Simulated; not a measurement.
# Dy2Rh4, PBEsol: a self-consistent calculation at fixed positions

Program: an electronic-structure code (development build), plane waves with its own PAW datasets. The cell matches entry 1524290 of the Crystallography Open Database, at 1.018 times its volume per atom.

## Input

Lengths are in Å, energies in eV and positions fractional. Keys for the starting density, mixing and convergence are left out.

```yaml
crystal:
  lattice:
    - [0.0, 3.7633152, 3.7633152]
    - [3.7633152, 0.0, 3.7633152]
    - [3.7633152, 3.7633152, 0.0]
  atoms:
    - { symbol: Dy, position: [0.0, 0.0, 0.0] }
    - { symbol: Dy, position: [0.25, 0.25, 0.25] }
    - { symbol: Rh, position: [0.625, 0.625, 0.625] }
    - { symbol: Rh, position: [0.125, 0.625, 0.625] }
    - { symbol: Rh, position: [0.625, 0.625, 0.125] }
    - { symbol: Rh, position: [0.625, 0.125, 0.625] }
kpoints:
  mp_grid: { grid: [4, 4, 4], shift: [0.0, 0.0, 0.0] }
magnetization:
  spin_polarized: false
scf:
  occupations: { method: gaussian, width: 0.0676 }
  lower_state_search: "off"
hamiltonian:
  pseudopotentials: { kind: paw }
  xc: pbesol
basis:
  ecutwfc: 420
```

## Result

- Free energy: -46343.7424 eV per cell, -7723.9571 eV per atom (its zero depends on the PAW datasets)
- Energy extrapolated to zero smearing: -46343.6389 eV per cell
- Valence electrons: 108
- k-points at the start of the run: 8
- Spin: not polarised

Electrons near each atom are the smooth valence density's integral over a sphere (radii in Å: Dy 1.40, Rh 1.40). The spheres may overlap, only waves up to 11 Å⁻¹ are summed, and the values aren't ionic charges.

| Atom | Electrons |
|---|---|
| Dy 1 | 17.98 |
| Dy 2 | 17.98 |
| Rh 3 | 16.37 |
| Rh 4 | 16.37 |
| Rh 5 | 16.37 |
| Rh 6 | 16.37 |

Long-wave Fourier components of the smooth valence density, as its integral over the cell times exp(-iG·r), in electrons:

| h k l | d, Å | Re | Im |
|---|---|---|---|
| 1 1 1 | 4.346 | -3.46 | -3.46 |
| 0 0 1 | 4.346 | -3.46 | 3.46 |
| 0 1 0 | 4.346 | -3.46 | 3.46 |
| 1 0 0 | 4.346 | -3.46 | 3.46 |
| 1 2 1 | 2.661 | 22.9 | 0.00 |
| 2 1 1 | 2.661 | 22.9 | 0.00 |
| 0 1 -1 | 2.661 | 22.9 | 0.00 |
| 1 0 -1 | 2.661 | 22.9 | 0.00 |
| 1 1 2 | 2.661 | 22.9 | 0.00 |
| 1 -1 0 | 2.661 | 22.9 | 0.00 |
| 0 1 2 | 2.269 | 21.2 | 21.2 |
| 0 2 1 | 2.269 | 21.2 | 21.2 |
| 1 0 2 | 2.269 | 21.2 | 21.2 |
| 1 1 -1 | 2.269 | 21.2 | -21.2 |

This state isn't known to be the ground state.
